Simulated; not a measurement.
# S4C4Pb2N4, a composed functional: a self-consistent calculation at fixed positions

Program: an electronic-structure code (development build), plane waves with its own PAW datasets. The cell is disordered. It was generated, and needn't be a real material.

## Input

Lengths are in Å, energies in eV and positions fractional. Keys for the starting density, mixing and convergence are left out.

```yaml
crystal:
  lattice:
    - [7.754383, -0.574937, -0.043527]
    - [-0.029596, 6.272736, 0.536399]
    - [-0.133563, -0.388486, 5.849557]
  atoms:
    - { symbol: S, position: [0.072623, 0.858814, 0.616261] }
    - { symbol: S, position: [0.991123, 0.857838, 0.140497] }
    - { symbol: S, position: [0.881374, 0.44393, 0.701876] }
    - { symbol: S, position: [0.602174, 0.117223, 0.625141] }
    - { symbol: C, position: [0.161014, 0.590313, 0.935437] }
    - { symbol: C, position: [0.54909, 0.502115, 0.747897] }
    - { symbol: C, position: [0.044651, 0.229488, 0.348452] }
    - { symbol: C, position: [0.411694, 0.896078, 0.314705] }
    - { symbol: Pb, position: [0.713839, 0.414545, 0.197718] }
    - { symbol: Pb, position: [0.288915, 0.182372, 0.95113] }
    - { symbol: "N", position: [0.756146, 0.817376, 0.44504] }
    - { symbol: "N", position: [0.305723, 0.517012, 0.297277] }
    - { symbol: "N", position: [0.392451, 0.797788, 0.764453] }
    - { symbol: "N", position: [0.692463, 0.842016, 0.935279] }
kpoints:
  mp_grid: { grid: [3, 3, 3], shift: [0.5, 0.5, 0.5] }
magnetization:
  spin_polarized: false
scf:
  occupations: { method: methfessel_paxton, width: 0.2609 }
  lower_state_search: "off"
hamiltonian:
  pseudopotentials: { kind: paw }
  xc: { exchange: r2scan, correlation: pbe }
basis:
  ecutwfc: 500
```

## Result

- Free energy: -29958.5713 eV per cell, -2139.8979 eV per atom (its zero depends on the PAW datasets)
- Energy extrapolated to zero smearing: -29958.5706 eV per cell
- Valence electrons: 88
- k-points at the start of the run: 14
- Spin: not polarised

Electrons near each atom are the smooth valence density's integral over a sphere (radii in Å: S 1.32, C 1.06, Pb 1.40, N 1.02). The spheres may overlap, only waves up to 11 Å⁻¹ are summed, and the values aren't ionic charges.

| Atom | Electrons |
|---|---|
| S 1 | 4.80 |
| S 2 | 4.84 |
| S 3 | 4.89 |
| S 4 | 4.84 |
| C 5 | 2.93 |
| C 6 | 2.91 |
| C 7 | 2.89 |
| C 8 | 2.82 |
| Pb 9 | 11.67 |
| Pb 10 | 11.71 |
| N 11 | 4.13 |
| N 12 | 4.15 |
| N 13 | 4.16 |
| N 14 | 4.11 |

Long-wave Fourier components of the smooth valence density, as the integral over the cell of the density times exp(-iG·r), in electrons:

| h k l | d, Å | Re | Im |
|---|---|---|---|
| 1 0 0 | 7.750 | -4.04 | 1.57 |
| 0 1 0 | 6.275 | -2.10 | -0.53 |
| 0 0 1 | 5.862 | 7.88 | -0.58 |
| 1 -1 0 | 5.075 | 2.93 | -11.0 |
| 1 0 -1 | 4.725 | -8.39 | -4.60 |
| 1 1 0 | 4.700 | -2.50 | -4.87 |
| 1 0 1 | 4.626 | 3.52 | -11.4 |
| 0 1 1 | 4.321 | -5.06 | 0.73 |
| 0 1 -1 | 4.247 | 1.88 | -12.5 |
| 1 -1 -1 | 3.892 | 8.08 | -3.26 |
| 2 0 0 | 3.875 | -13.8 | -0.86 |
| 1 -1 1 | 3.784 | 5.18 | -9.62 |
| 1 1 -1 | 3.667 | -5.10 | 4.99 |
| 1 1 1 | 3.666 | -7.72 | -8.32 |

This state isn't known to be the ground state.
